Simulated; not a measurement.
# Pb4O2FCl2, r2SCAN: a self-consistent calculation at fixed positions

Program: an electronic-structure code (development build), plane waves with its own PAW datasets. The cell is a crystal's, with a point defect. It was generated, and needn't be a real material.

## Input

Lengths are in Å, energies in eV and positions fractional. Keys for the starting density, mixing and convergence are left out.

```yaml
crystal:
  lattice:
    - [-5.784354, -0.06138, -0.009975]
    - [-0.06138, -5.459989, -0.108097]
    - [0.041624, 2.848483, 6.224601]
  atoms:
    - { symbol: Pb, position: [0.77505, 0.870099, 0.281301] }
    - { symbol: Pb, position: [0.229329, 0.43649, 0.26446] }
    - { symbol: Pb, position: [0.789672, 0.592285, 0.715167] }
    - { symbol: Pb, position: [0.251713, 0.064896, 0.696049] }
    - { symbol: O, position: [0.063674, 0.260884, 0.509493] }
    - { symbol: O, position: [0.960683, 0.770764, 0.494691] }
    - { symbol: F, position: [0.517868, 0.293792, 0.535908] }
    - { symbol: Cl, position: [0.777557, 0.235161, 0.935132] }
    - { symbol: Cl, position: [0.21496, 0.771215, 0.965535] }
kpoints:
  mp_grid: { grid: [3, 4, 3], shift: [0.5, 0.5, 0.0] }
magnetization:
  spin_polarized: false
scf:
  occupations: { method: fermi_dirac }
  lower_state_search: "off"
hamiltonian:
  pseudopotentials: { kind: paw }
  xc: r2scan
basis:
  ecutwfc: 500
```

## Result

- Free energy: -51800.6901 eV per cell, -5755.6322 eV per atom (its zero depends on the PAW datasets)
- Energy extrapolated to zero smearing: -51800.6634 eV per cell
- Valence electrons: 89
- k-points at the start of the run: 18
- Spin: not polarised

Electrons near each atom are the smooth valence density's integral over a sphere (radii in Å: Pb 1.40, O 0.95, F 0.96, Cl 1.28). The spheres may overlap, only waves up to 11 Å⁻¹ are summed, and the values aren't ionic charges.

| Atom | Electrons |
|---|---|
| Pb 1 | 11.96 |
| Pb 2 | 11.82 |
| Pb 3 | 11.93 |
| Pb 4 | 11.91 |
| O 5 | 5.60 |
| O 6 | 5.72 |
| F 7 | 6.72 |
| Cl 8 | 6.22 |
| Cl 9 | 6.22 |

Long-wave Fourier components of the smooth valence density, as its integral over the cell times exp(-iG·r), in electrons:

| h k l | d, Å | Re | Im |
|---|---|---|---|
| 0 0 1 | 6.167 | -16.1 | 4.74 |
| 1 0 0 | 5.783 | 12.3 | -0.48 |
| 0 1 -1 | 5.063 | -3.97 | 2.36 |
| 0 1 0 | 4.919 | -1.76 | -1.06 |
| 1 0 -1 | 4.224 | -1.87 | 1.31 |
| 1 0 1 | 4.213 | -4.10 | -1.09 |
| 1 1 -1 | 3.850 | -14.6 | -7.07 |
| 1 1 0 | 3.782 | -12.1 | 6.65 |
| 1 -1 1 | 3.770 | 14.6 | 2.13 |
| 1 -1 0 | 3.713 | 12.1 | -9.18 |
| 0 1 -2 | 3.347 | 6.11 | -8.36 |
| 0 1 1 | 3.224 | 4.37 | 7.00 |
| 0 0 2 | 3.083 | -7.45 | -2.19 |
| 1 1 -2 | 2.917 | 27.5 | -1.70 |

This state isn't known to be the ground state.
